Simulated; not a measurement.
# FeSnAg2S4, PBE: a self-consistent calculation at fixed positions

Program: an electronic-structure code (development build), plane waves with its own PAW datasets. The cell is strained, with displaced atoms. It was generated, and needn't be a real material.

## Input

Lengths are in Å, energies in eV and positions fractional. Keys for the starting density, mixing and convergence are left out.

```yaml
crystal:
  lattice:
    - [-0.006112, 5.67314, 0.020355]
    - [5.714043, -0.006112, -0.007173]
    - [2.860814, 2.814081, -5.404363]
  atoms:
    - { symbol: Fe, position: [0.96167, 0.001143, 0.031497] }
    - { symbol: Sn, position: [0.52084, 0.486501, 0.961328] }
    - { symbol: Ag, position: [0.228886, 0.774247, 0.501502] }
    - { symbol: Ag, position: [0.741858, 0.270255, 0.503672] }
    - { symbol: S, position: [0.400847, 0.416702, 0.692801] }
    - { symbol: S, position: [0.609228, 0.054625, 0.281792] }
    - { symbol: S, position: [0.875541, 0.84246, 0.759378] }
    - { symbol: S, position: [0.118487, 0.590918, 0.290965] }
kpoints:
  mp_grid: { grid: [4, 4, 4], shift: [0.5, 0.0, 0.0] }
magnetization:
  spin_polarized: false
scf:
  occupations: { method: fermi_dirac }
  lower_state_search: "off"
hamiltonian:
  pseudopotentials: { kind: paw }
  xc: pbe
basis:
  ecutwfc: 420
```

## Result

- Free energy: -29291.5777 eV per cell, -3661.4472 eV per atom (its zero depends on the PAW datasets)
- Energy extrapolated to zero smearing: -29291.4061 eV per cell
- Valence electrons: 92
- k-points at the start of the run: 32
- Spin: not polarised

Electrons near each atom are the smooth valence density's integral over a sphere (radii in Å: Fe 1.40, Sn 1.40, Ag 1.40, S 1.32). The spheres may overlap, only waves up to 11 Å⁻¹ are summed, and the values aren't ionic charges.

| Atom | Electrons |
|---|---|
| Fe 1 | 15.32 |
| Sn 2 | 12.32 |
| Ag 3 | 18.63 |
| Ag 4 | 18.32 |
| S 5 | 5.56 |
| S 6 | 5.57 |
| S 7 | 5.54 |
| S 8 | 5.40 |

Long-wave Fourier components of the smooth valence density, as its integral over the cell times exp(-iG·r), in electrons:

| h k l | d, Å | Re | Im |
|---|---|---|---|
| 0 0 1 | 5.411 | -11.5 | 0.35 |
| 0 1 1 | 5.058 | 3.87 | -7.31 |
| 0 1 0 | 5.048 | 2.32 | 1.34 |
| 1 0 0 | 5.039 | 3.27 | 5.29 |
| 1 0 1 | 5.010 | 1.85 | 0.51 |
| 1 -1 0 | 4.030 | -6.48 | -4.22 |
| 1 1 1 | 4.022 | -7.23 | 5.32 |
| 1 -1 -1 | 3.243 | 42.8 | -3.78 |
| 1 1 0 | 3.233 | 44.9 | 12.1 |
| 1 1 2 | 3.223 | 46.5 | -11.9 |
| 1 -1 1 | 3.221 | 48.3 | 17.1 |
| 1 0 -1 | 3.054 | 3.17 | 8.66 |
| 0 1 2 | 3.054 | 2.10 | -9.10 |
| 0 1 -1 | 3.047 | 4.12 | 5.03 |

This state isn't known to be the ground state.
